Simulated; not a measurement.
# Ca2O10RbTa3, r2SCAN: a self-consistent calculation at fixed positions

Program: an electronic-structure code (development build), plane waves with its own PAW datasets. The cell is disordered. It was generated, and needn't be a real material.

## Input

Lengths are in Å, energies in eV and positions fractional. Keys for the starting density, mixing and convergence are left out.

```yaml
crystal:
  lattice:
    - [6.261984, -0.163824, -0.758748]
    - [-0.89382, 6.018076, -0.699573]
    - [0.350619, -0.290221, 6.620438]
  atoms:
    - { symbol: Ca, position: [0.047381, 0.945025, 0.191195] }
    - { symbol: Ca, position: [0.061815, 0.710466, 0.578712] }
    - { symbol: O, position: [0.251832, 0.388698, 0.435082] }
    - { symbol: O, position: [0.488795, 0.433391, 0.033873] }
    - { symbol: O, position: [0.459579, 0.348849, 0.273799] }
    - { symbol: O, position: [0.326053, 0.706659, 0.093921] }
    - { symbol: O, position: [0.350086, 0.972736, 0.427715] }
    - { symbol: O, position: [0.96648, 0.586057, 0.904733] }
    - { symbol: O, position: [0.91444, 0.087026, 0.894415] }
    - { symbol: O, position: [0.432267, 0.877774, 0.645125] }
    - { symbol: O, position: [0.419206, 0.999453, 0.094858] }
    - { symbol: O, position: [0.182736, 0.432575, 0.007687] }
    - { symbol: Rb, position: [0.685304, 0.271782, 0.627636] }
    - { symbol: Ta, position: [0.637994, 0.766255, 0.902972] }
    - { symbol: Ta, position: [0.619685, 0.742959, 0.359244] }
    - { symbol: Ta, position: [0.850574, 0.374258, 0.168346] }
kpoints:
  mp_grid: { grid: [3, 3, 3], shift: [0.5, 0.5, 0.0] }
magnetization:
  spin_polarized: false
scf:
  occupations: { method: fermi_dirac }
  lower_state_search: "off"
hamiltonian:
  pseudopotentials: { kind: paw }
  xc: r2scan
basis:
  ecutwfc: 500
```

## Result

- Free energy: -42416.6400 eV per cell, -2651.0400 eV per atom (its zero depends on the PAW datasets)
- Energy extrapolated to zero smearing: -42416.4698 eV per cell
- Valence electrons: 128
- k-points at the start of the run: 14
- Spin: not polarised

Electrons near each atom are the smooth valence density's integral over a sphere (radii in Å: Ca 1.40, O 0.95, Rb 1.40, Ta 1.40). The spheres may overlap, only waves up to 11 Å⁻¹ are summed, and the values aren't ionic charges.

| Atom | Electrons |
|---|---|
| Ca 1 | 8.56 |
| Ca 2 | 8.46 |
| O 3 | 5.39 |
| O 4 | 5.45 |
| O 5 | 5.39 |
| O 6 | 5.47 |
| O 7 | 5.48 |
| O 8 | 5.51 |
| O 9 | 5.51 |
| O 10 | 5.54 |
| O 11 | 5.43 |
| O 12 | 5.35 |
| Rb 13 | 7.57 |
| Ta 14 | 10.64 |
| Ta 15 | 10.74 |
| Ta 16 | 10.63 |

Long-wave Fourier components of the smooth valence density, as its integral over the cell times exp(-iG·r), in electrons:

| h k l | d, Å | Re | Im |
|---|---|---|---|
| 0 0 1 | 6.516 | 12.9 | -17.1 |
| 1 0 0 | 6.204 | -9.72 | 2.04 |
| 0 1 0 | 5.952 | -6.00 | 14.7 |
| 0 1 -1 | 4.844 | -0.75 | -5.21 |
| 1 0 -1 | 4.722 | 13.6 | 0.13 |
| 1 -1 0 | 4.715 | -5.91 | 2.27 |
| 1 0 1 | 4.295 | -1.51 | 10.4 |
| 0 1 1 | 4.051 | -11.7 | 1.14 |
| 1 1 0 | 3.971 | -2.38 | -7.56 |
| 1 -1 1 | 3.951 | 0.79 | 0.80 |
| 1 -1 -1 | 3.701 | 8.88 | 18.3 |
| 1 1 -1 | 3.698 | 10.4 | 0.48 |
| 0 0 2 | 3.258 | 11.5 | -4.14 |
| 1 1 1 | 3.150 | -2.46 | -6.92 |

This state isn't known to be the ground state.
